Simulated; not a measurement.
# O2Er2, LDA with spin-orbit coupling: a self-consistent calculation at fixed positions

Program: an electronic-structure code (development build), plane waves with its own PAW datasets. The cell is a known structure type with other elements put in, at an estimated volume, with no exact symmetry. It was generated, and needn't be a real material.

## Input

Lengths are in Å, energies in eV and positions fractional. Keys for the starting density, mixing and convergence are left out.

```yaml
crystal:
  lattice:
    - [0.057205, 2.503138, 2.466629]
    - [2.484276, -0.003937, 2.527771]
    - [4.89123, 5.051236, 0.069448]
  atoms:
    - { symbol: O, position: [0.524515, 0.455645, 0.241661] }
    - { symbol: Er, position: [0.022548, 0.00628, 0.476895], spin: 2.19, spin_axis: [0.0, 0.0, 1.0] }
    - { symbol: O, position: [0.524515, 0.455645, 0.741661] }
    - { symbol: Er, position: [0.022548, 0.00628, 0.976895], spin: 2.19, spin_axis: [0.86603, 0.0, 0.5] }
kpoints:
  mp_grid: { grid: [6, 6, 3], shift: [0.0, 0.0, 0.5] }
magnetization:
  noncollinear: true
  spin_orbit: true
scf:
  occupations: { method: fermi_dirac }
hamiltonian:
  pseudopotentials: { kind: paw_fr }
  xc: lda
basis:
  ecutwfc: 420
```

## Result

The moments were held by a constraint that the input above leaves out: spin_locking {"lock_directions": true}.

- Free energy: -24870.0755 eV per cell, -6217.5189 eV per atom (its zero depends on the PAW datasets)
- Energy extrapolated to zero smearing: -24869.8112 eV per cell
- Valence electrons: 56
- k-points at the start of the run: 108
- Spin: spinor wavefunctions
- Total spin moment of the cell: about (1.8, 0.0, 3.1) μB

Electrons near each atom are the smooth valence density's integral over a sphere (radii in Å: O 0.95, Er 1.40). The spheres may overlap, only waves up to 11 Å⁻¹ are summed, and the values aren't ionic charges. The spin moments are the program's own, under a smooth weight round each atom that overlaps its neighbours', so an atom can show some of a neighbour's spin and they needn't add up to the total.

| Atom | Electrons | Spin moment (x, y, z), μB |
|---|---|---|
| O 1 | 5.60 | 0.01, 0.00, 0.02 |
| Er 2 | 20.10 | -0.01, 0.00, 2.08 |
| O 3 | 5.60 | 0.01, 0.00, 0.02 |
| Er 4 | 20.10 | 1.81, 0.00, 1.04 |

Long-wave Fourier components of the smooth valence density, as its integral over the cell times exp(-iG·r), in electrons:

| h k l | d, Å | Re | Im |
|---|---|---|---|
| 0 1 0 | 2.900 | 20.1 | -3.54 |
| 1 1 2 | 2.895 | 19.8 | 1.11 |
| 0 0 2 | 2.839 | 18.3 | 7.14 |
| 1 0 0 | 2.805 | 19.1 | -2.62 |
| 1 0 2 | 2.516 | 33.2 | 3.41 |
| 1 1 0 | 2.478 | 32.6 | -3.59 |
| 0 1 2 | 2.435 | 31.2 | 9.04 |
| 0 1 -2 | 1.775 | 21.5 | -4.81 |
| 1 2 2 | 1.772 | 21.7 | 3.63 |
| 1 1 4 | 1.757 | 20.5 | 8.32 |
| 2 1 2 | 1.756 | 22.1 | -0.19 |
| 1 -1 0 | 1.743 | 21.3 | -3.76 |
| 1 0 -2 | 1.704 | 19.4 | -8.08 |
| 1 -1 2 | 1.517 | 10.1 | 3.69 |

An open f shell has many self-consistent states, and a run often ends in a higher one.
